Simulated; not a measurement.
# Sb4Au4Eu4, a composed functional: a self-consistent calculation at fixed positions

Program: an electronic-structure code (development build), plane waves with its own PAW datasets. The cell is strained, with displaced atoms. It was generated, and needn't be a real material.

## Input

Lengths are in Å, energies in eV and positions fractional. Keys for the starting density, mixing and convergence are left out.

```yaml
crystal:
  lattice:
    - [7.070158, 4.06261, -0.009517]
    - [-2.359388, 4.067233, -0.030876]
    - [0.01941, -0.053592, 8.637845]
  atoms:
    - { symbol: Sb, position: [0.177566, 0.503996, 0.25025] }
    - { symbol: Sb, position: [0.668139, 0.014903, 0.271269] }
    - { symbol: Sb, position: [0.326027, 0.05945, 0.766564] }
    - { symbol: Sb, position: [0.815432, 0.497825, 0.760535] }
    - { symbol: Au, position: [0.178798, 0.512301, 0.732264] }
    - { symbol: Au, position: [0.677165, 0.009022, 0.747586] }
    - { symbol: Au, position: [0.326326, 0.001078, 0.264169] }
    - { symbol: Au, position: [0.851325, 0.504591, 0.239539] }
    - { symbol: Eu, position: [0.010298, 0.021072, 0.994715] }
    - { symbol: Eu, position: [0.495122, 0.480789, 0.996758] }
    - { symbol: Eu, position: [0.983619, 0.030284, 0.502463] }
    - { symbol: Eu, position: [0.474099, 0.480663, 0.473526] }
kpoints:
  mp_grid: { grid: [3, 4, 2], shift: [0.0, 0.0, 0.0] }
magnetization:
  spin_polarized: false
scf:
  occupations: { method: fermi_dirac }
  lower_state_search: "off"
hamiltonian:
  pseudopotentials: { kind: paw }
  xc:
    exchange: { pbe: { weight: 1.0, kappa: 1.188, mu: 0.1407 } }
    correlation: lyp
basis:
  ecutwfc: 420
```

## Result

- Free energy: -112348.1404 eV per cell, -9362.3450 eV per atom (its zero depends on the PAW datasets)
- Energy extrapolated to zero smearing: -112346.3239 eV per cell
- Valence electrons: 204
- k-points at the start of the run: 14
- Spin: not polarised

Electrons near each atom are the smooth valence density's integral over a sphere (radii in Å: Sb 1.40, Au 1.40, Eu 1.40). The spheres may overlap, only waves up to 11 Å⁻¹ are summed, and the values aren't ionic charges.

| Atom | Electrons |
|---|---|
| Sb 1 | 13.32 |
| Sb 2 | 13.21 |
| Sb 3 | 13.31 |
| Sb 4 | 13.26 |
| Au 5 | 17.94 |
| Au 6 | 17.94 |
| Au 7 | 17.97 |
| Au 8 | 17.89 |
| Eu 9 | 14.68 |
| Eu 10 | 14.70 |
| Eu 11 | 14.68 |
| Eu 12 | 14.73 |

Long-wave Fourier components of the smooth valence density, as its integral over the cell times exp(-iG·r), in electrons:

| h k l | d, Å | Re | Im |
|---|---|---|---|
| 0 0 1 | 8.637 | -1.99 | -1.48 |
| 1 0 0 | 8.154 | 0.73 | -3.92 |
| 1 0 -1 | 5.936 | 3.46 | 1.04 |
| 1 0 1 | 5.922 | -1.69 | 1.40 |
| 0 1 0 | 4.702 | -1.00 | -12.0 |
| 0 0 2 | 4.319 | -54.3 | 8.87 |
| 0 1 -1 | 4.152 | -5.38 | -1.51 |
| 0 1 1 | 4.107 | 1.28 | 2.11 |
| 1 -1 0 | 4.080 | 1.07 | 1.88 |
| 2 0 0 | 4.077 | -9.83 | 7.41 |
| 1 1 0 | 4.066 | -1.20 | 7.13 |
| 1 0 -2 | 3.820 | -0.25 | 8.33 |
| 1 0 2 | 3.813 | 0.25 | -9.70 |
| 1 -1 1 | 3.704 | -7.77 | -3.36 |

This state isn't known to be the ground state.
